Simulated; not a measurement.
# Pt2Ce2, PBE: a self-consistent calculation at fixed positions

Program: an electronic-structure code (development build), plane waves with its own PAW datasets. The cell is a known structure type with other elements put in, at an estimated volume. It was generated, and needn't be a real material.

## Input

Lengths are in Å, energies in eV and positions fractional. Keys for the starting density, mixing and convergence are left out.

```yaml
crystal:
  lattice:
    - [3.895727, 0.0, 0.0]
    - [-1.947863, 3.3738, 0.0]
    - [-1.947863, 1.1246, 6.546945]
  atoms:
    - { symbol: Pt, position: [0.37, 0.63, 0.11] }
    - { symbol: Pt, position: [0.63, 0.37, 0.89] }
    - { symbol: Ce, position: [0.098, 0.902, 0.294] }
    - { symbol: Ce, position: [0.902, 0.098, 0.706] }
kpoints:
  mp_grid: { grid: [5, 5, 3], shift: [0.0, 0.0, 0.0] }
magnetization:
  spin_polarized: false
scf:
  occupations: { method: fermi_dirac, width: 0.0148 }
  lower_state_search: "off"
hamiltonian:
  pseudopotentials: { kind: paw }
  xc: pbe
basis:
  ecutwfc: 420
```

## Result

- Free energy: -38197.3398 eV per cell, -9549.3350 eV per atom (its zero depends on the PAW datasets)
- Energy extrapolated to zero smearing: -38197.3352 eV per cell
- Valence electrons: 60
- k-points at the start of the run: 24
- Spin: not polarised

Electrons near each atom are the smooth valence density's integral over a sphere (radii in Å: Pt 1.40, Ce 1.40). The spheres may overlap, only waves up to 11 Å⁻¹ are summed, and the values aren't ionic charges.

| Atom | Electrons |
|---|---|
| Pt 1 | 17.49 |
| Pt 2 | 17.49 |
| Ce 3 | 9.81 |
| Ce 4 | 9.81 |

Long-wave Fourier components of the smooth valence density, as its integral over the cell times exp(-iG·r), in electrons:

| h k l | d, Å | Re | Im |
|---|---|---|---|
| 0 0 1 | 6.547 | 19.5 | 0.00 |
| 0 1 0 | 3.325 | -7.50 | 0.00 |
| 1 0 0 | 3.325 | -7.50 | 0.00 |
| 1 -1 -1 | 3.325 | -7.49 | 0.00 |
| 0 0 2 | 3.273 | -4.89 | 0.00 |
| 0 1 1 | 3.191 | 2.05 | 0.00 |
| 1 0 -1 | 3.191 | 2.05 | 0.00 |
| 1 -1 0 | 3.191 | 2.05 | 0.00 |
| 0 1 -1 | 2.781 | -26.2 | 0.00 |
| 1 0 1 | 2.781 | -26.2 | 0.00 |
| 1 -1 -2 | 2.781 | -26.2 | 0.00 |
| 0 1 2 | 2.559 | 4.23 | 0.00 |
| 1 0 -2 | 2.559 | 4.23 | 0.00 |
| 1 -1 1 | 2.559 | 4.22 | 0.00 |

This state isn't known to be the ground state.
